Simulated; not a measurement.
# OH2, r2SCAN: a self-consistent calculation at fixed positions

Program: an electronic-structure code (development build), plane waves with its own PAW datasets. The system is an isolated atom, molecule or cluster in a periodic box.

## Input

Lengths are in Å, energies in eV and positions fractional. Keys for the starting density, mixing and convergence are left out.

```yaml
crystal:
  lattice:
    - [9.445951, 0.0, 0.0]
    - [0.0, 9.36271, 0.0]
    - [0.0, 0.0, 9.505576]
  atoms:
    - { symbol: O, position: [0.513312413, 0.547006401, 0.456200366], spin: 1.0 }
    - { symbol: H, position: [0.53028689, 0.551720971, 0.557963991], spin: 0.0 }
    - { symbol: H, position: [0.46971311, 0.448279029, 0.442036009], spin: 0.0 }
kpoints:
  mp_grid: { grid: [1, 1, 1], shift: [0.0, 0.0, 0.0] }
magnetization:
  spin_polarized: true
scf:
  occupations: { method: gaussian, width: 0.0791 }
hamiltonian:
  pseudopotentials: { kind: paw }
  xc: r2scan
basis:
  ecutwfc: 500
total_charge: 1
```

## Result

- Free energy: -590.1172 eV per cell, -196.7057 eV per atom (its zero depends on the PAW datasets)
- Energy extrapolated to zero smearing: -590.1172 eV per cell
- Valence electrons: 7
- k-points at the start of the run: 1
- Spin: collinear
- Total spin moment of the cell: about 1.0 μB

Electrons near each atom are the smooth valence density's integral over a sphere (radii in Å: O 0.95, H 0.66). The spheres may overlap, only waves up to 11 Å⁻¹ are summed, and the values aren't ionic charges. The spin moments are the program's own, from other spheres that don't overlap.

| Atom | Electrons | Spin moment, μB |
|---|---|---|
| O 1 | 5.57 | 0.36 |
| H 2 | 0.97 | -0.01 |
| H 3 | 0.87 | -0.01 |

Long-wave Fourier components of the smooth valence density, as its integral over the cell times exp(-iG·r), in electrons:

| h k l | d, Å | Re | Im |
|---|---|---|---|
| 0 0 1 | 9.506 | -6.49 | -1.56 |
| 1 0 0 | 9.446 | -6.75 | 0.48 |
| 0 1 0 | 9.363 | -6.47 | 1.67 |
| 1 0 1 | 6.700 | 6.33 | 1.05 |
| 1 0 -1 | 6.700 | 6.20 | -1.95 |
| 0 1 1 | 6.670 | 6.35 | -0.11 |
| 0 1 -1 | 6.670 | 5.66 | -2.99 |
| 1 1 0 | 6.650 | 6.04 | -2.05 |
| 1 -1 0 | 6.650 | 6.44 | 1.17 |
| 1 1 1 | 5.449 | -6.00 | 0.56 |
| 1 1 -1 | 5.449 | -5.22 | 3.26 |
| 1 -1 1 | 5.449 | -5.71 | -2.52 |
| 1 -1 -1 | 5.449 | -6.26 | 0.34 |
| 0 0 2 | 4.753 | 5.16 | 2.70 |

This state isn't known to be the ground state.
